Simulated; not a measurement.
# DyO4, r2SCAN: a self-consistent calculation at fixed positions

Program: an electronic-structure code (development build), plane waves with its own PAW datasets. The system is an isolated atom, molecule or cluster in a periodic box.

## Input

Lengths are in Å, energies in eV and positions fractional. Keys for the starting density, mixing and convergence are left out.

```yaml
crystal:
  lattice:
    - [11.892328, 0.0, 0.0]
    - [0.0, 11.892328, 0.0]
    - [0.0, 0.0, 11.892328]
  atoms:
    - { symbol: Dy, position: [0.5, 0.5, 0.5] }
    - { symbol: O, position: [0.685412379, 0.5, 0.460054693] }
    - { symbol: O, position: [0.5, 0.685412379, 0.539945307] }
    - { symbol: O, position: [0.5, 0.314587621, 0.539945307] }
    - { symbol: O, position: [0.605202635, 0.5, 0.669637864] }
kpoints:
  mp_grid: { grid: [1, 1, 1], shift: [0.0, 0.0, 0.0] }
magnetization:
  spin_polarized: false
scf:
  occupations: { method: fermi_dirac }
hamiltonian:
  pseudopotentials: { kind: paw }
  xc: r2scan
basis:
  ecutwfc: 500
```

## Result

- Free energy: -12872.7368 eV per cell, -2574.5474 eV per atom (its zero depends on the PAW datasets)
- Energy extrapolated to zero smearing: -12872.4596 eV per cell
- Valence electrons: 44
- k-points at the start of the run: 1
- Spin: not polarised

Electrons near each atom are the smooth valence density's integral over a sphere (radii in Å: Dy 1.40, O 0.95). The spheres may overlap, only waves up to 11 Å⁻¹ are summed, and the values aren't ionic charges.

| Atom | Electrons |
|---|---|
| Dy 1 | 17.76 |
| O 2 | 5.25 |
| O 3 | 5.28 |
| O 4 | 5.28 |
| O 5 | 5.18 |

Long-wave Fourier components of the smooth valence density, as its integral over the cell times exp(-iG·r), in electrons:

| h k l | d, Å | Re | Im |
|---|---|---|---|
| 0 0 1 | 11.892 | -39.1 | 6.94 |
| 0 1 0 | 11.892 | -35.3 | 0.00 |
| 1 0 0 | 11.892 | -37.8 | 9.48 |
| 0 1 1 | 8.409 | 31.0 | -4.95 |
| 0 1 -1 | 8.409 | 31.0 | 4.95 |
| 1 0 1 | 8.409 | 32.2 | -13.7 |
| 1 0 -1 | 8.409 | 35.8 | -0.61 |
| 1 1 0 | 8.409 | 29.5 | -9.24 |
| 1 -1 0 | 8.409 | 29.5 | -9.24 |
| 1 1 1 | 6.866 | -24.4 | 11.6 |
| 1 1 -1 | 6.866 | -27.9 | 2.36 |
| 1 -1 1 | 6.866 | -24.4 | 11.6 |
| 1 -1 -1 | 6.866 | -27.9 | 2.36 |
| 0 0 2 | 5.946 | 28.9 | -7.63 |

This state isn't known to be the ground state.
